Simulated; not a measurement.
# B2Ru3Er, r2SCAN: a self-consistent calculation at fixed positions

Program: an electronic-structure code (development build), plane waves with its own PAW datasets. The cell matches entry 1510672 of the Crystallography Open Database, at 0.978 times its volume per atom.

## Input

Lengths are in Å, energies in eV and positions fractional. Keys for the starting density, mixing and convergence are left out.

```yaml
crystal:
  lattice:
    - [2.713031, 4.699106, 0.0]
    - [-2.713031, 4.699106, 0.0]
    - [0.0, 0.0, 2.994408]
  atoms:
    - { symbol: B, position: [0.3333, 0.3334, 0.0] }
    - { symbol: B, position: [0.6666, 0.6667, 0.0] }
    - { symbol: Ru, position: [0.5, 0.5, 0.5] }
    - { symbol: Ru, position: [0.5, 0.0, 0.5] }
    - { symbol: Ru, position: [0.0, 0.5, 0.5] }
    - { symbol: Er, position: [0.0, 0.0, 0.0] }
kpoints:
  mp_grid: { grid: [4, 4, 6], shift: [0.0, 0.0, 0.0] }
magnetization:
  spin_polarized: false
scf:
  occupations: { method: methfessel_paxton, width: 0.0346 }
  lower_state_search: standard
hamiltonian:
  pseudopotentials: { kind: paw }
  xc: r2scan
basis:
  ecutwfc: 500
```

## Result

- Free energy: -30084.3706 eV per cell, -5014.0618 eV per atom (its zero depends on the PAW datasets)
- Energy extrapolated to zero smearing: -30084.3706 eV per cell
- Valence electrons: 76
- k-points at the start of the run: 28
- Spin: not polarised

Electrons near each atom are the smooth valence density's integral over a sphere (radii in Å: B 1.15, Ru 1.40, Er 1.40). The spheres may overlap, only waves up to 11 Å⁻¹ are summed, and the values aren't ionic charges.

| Atom | Electrons |
|---|---|
| B 1 | 3.25 |
| B 2 | 3.25 |
| Ru 3 | 15.62 |
| Ru 4 | 15.62 |
| Ru 5 | 15.62 |
| Er 6 | 20.10 |

Long-wave Fourier components of the smooth valence density, as its integral over the cell times exp(-iG·r), in electrons:

| h k l | d, Å | Re | Im |
|---|---|---|---|
| 0 1 0 | 4.699 | 3.05 | 0.00 |
| 1 0 0 | 4.699 | 3.05 | 0.00 |
| 1 1 0 | 4.699 | 3.05 | 0.00 |
| 0 0 1 | 2.994 | -11.6 | 0.00 |
| 1 -1 0 | 2.713 | 6.92 | 0.00 |
| 1 2 0 | 2.713 | 6.92 | 0.00 |
| 2 1 0 | 2.713 | 6.92 | 0.00 |
| 0 1 1 | 2.525 | 19.9 | 0.00 |
| 0 1 -1 | 2.525 | 19.9 | 0.00 |
| 1 0 1 | 2.525 | 19.9 | 0.00 |
| 1 0 -1 | 2.525 | 19.9 | 0.00 |
| 1 1 1 | 2.525 | 19.9 | 0.00 |
| 1 1 -1 | 2.525 | 19.9 | 0.00 |
| 0 2 0 | 2.350 | 33.1 | 0.00 |

A later search on this cell and these settings reached a state 5.9 meV per atom lower, so the state above isn't the ground state.
